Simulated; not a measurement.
# Pt4Lu4Si4, PBE: a self-consistent calculation at fixed positions

Program: an electronic-structure code (development build), plane waves with its own PAW datasets. The cell is a known structure type with other elements put in, at an estimated volume. It was generated, and needn't be a real material.

## Input

Lengths are in Å, energies in eV and positions fractional. Keys for the starting density, mixing and convergence are left out.

```yaml
crystal:
  lattice:
    - [6.916973, 0.0, 0.0]
    - [0.0, 4.090943, 0.0]
    - [0.0, 0.0, 7.905187]
  atoms:
    - { symbol: Pt, position: [0.14563, 0.25, 0.0638] }
    - { symbol: Pt, position: [0.35437, 0.75, 0.5638] }
    - { symbol: Pt, position: [0.64563, 0.25, 0.4362] }
    - { symbol: Pt, position: [0.85437, 0.75, 0.9362] }
    - { symbol: Lu, position: [0.02422, 0.25, 0.67823] }
    - { symbol: Lu, position: [0.47578, 0.75, 0.17823] }
    - { symbol: Lu, position: [0.52422, 0.25, 0.82177] }
    - { symbol: Lu, position: [0.97578, 0.75, 0.32177] }
    - { symbol: Si, position: [0.26297, 0.25, 0.37804] }
    - { symbol: Si, position: [0.23703, 0.75, 0.87804] }
    - { symbol: Si, position: [0.76297, 0.25, 0.12196] }
    - { symbol: Si, position: [0.73703, 0.75, 0.62196] }
kpoints:
  mp_grid: { grid: [3, 5, 3], shift: [0.0, 0.0, 0.0] }
magnetization:
  spin_polarized: false
scf:
  occupations: { method: fermi_dirac }
  lower_state_search: "off"
hamiltonian:
  pseudopotentials: { kind: paw }
  xc: pbe
basis:
  ecutwfc: 420
```

## Result

- Free energy: -111577.9628 eV per cell, -9298.1636 eV per atom (its zero depends on the PAW datasets)
- Energy extrapolated to zero smearing: -111577.8261 eV per cell
- Valence electrons: 188
- k-points at the start of the run: 12
- Spin: not polarised

Electrons near each atom are the smooth valence density's integral over a sphere (radii in Å: Pt 1.40, Lu 1.40, Si 1.40). The spheres may overlap, only waves up to 11 Å⁻¹ are summed, and the values aren't ionic charges.

| Atom | Electrons |
|---|---|
| Pt 1 | 17.01 |
| Pt 2 | 17.01 |
| Pt 3 | 17.01 |
| Pt 4 | 17.01 |
| Lu 5 | 22.91 |
| Lu 6 | 22.91 |
| Lu 7 | 22.91 |
| Lu 8 | 22.91 |
| Si 9 | 3.49 |
| Si 10 | 3.49 |
| Si 11 | 3.49 |
| Si 12 | 3.49 |

Long-wave Fourier components of the smooth valence density, as its integral over the cell times exp(-iG·r), in electrons:

| h k l | d, Å | Re | Im |
|---|---|---|---|
| 1 0 1 | 5.206 | -2.75 | 0.00 |
| 1 0 -1 | 5.206 | -2.75 | 0.00 |
| 0 0 2 | 3.953 | -11.4 | 0.00 |
| 0 1 1 | 3.633 | 43.8 | 0.00 |
| 0 1 -1 | 3.633 | -43.8 | 0.00 |
| 2 0 0 | 3.458 | 52.1 | 0.00 |
| 1 0 2 | 3.432 | -30.5 | 0.00 |
| 1 0 -2 | 3.432 | 30.5 | 0.00 |
| 1 1 1 | 3.216 | -25.3 | 0.00 |
| 1 1 -1 | 3.216 | -25.3 | 0.00 |
| 1 -1 1 | 3.216 | 25.3 | 0.00 |
| 1 -1 -1 | 3.216 | 25.3 | 0.00 |
| 2 0 1 | 3.168 | 2.42 | 0.00 |
| 2 0 -1 | 3.168 | -2.42 | 0.00 |

This state isn't known to be the ground state.
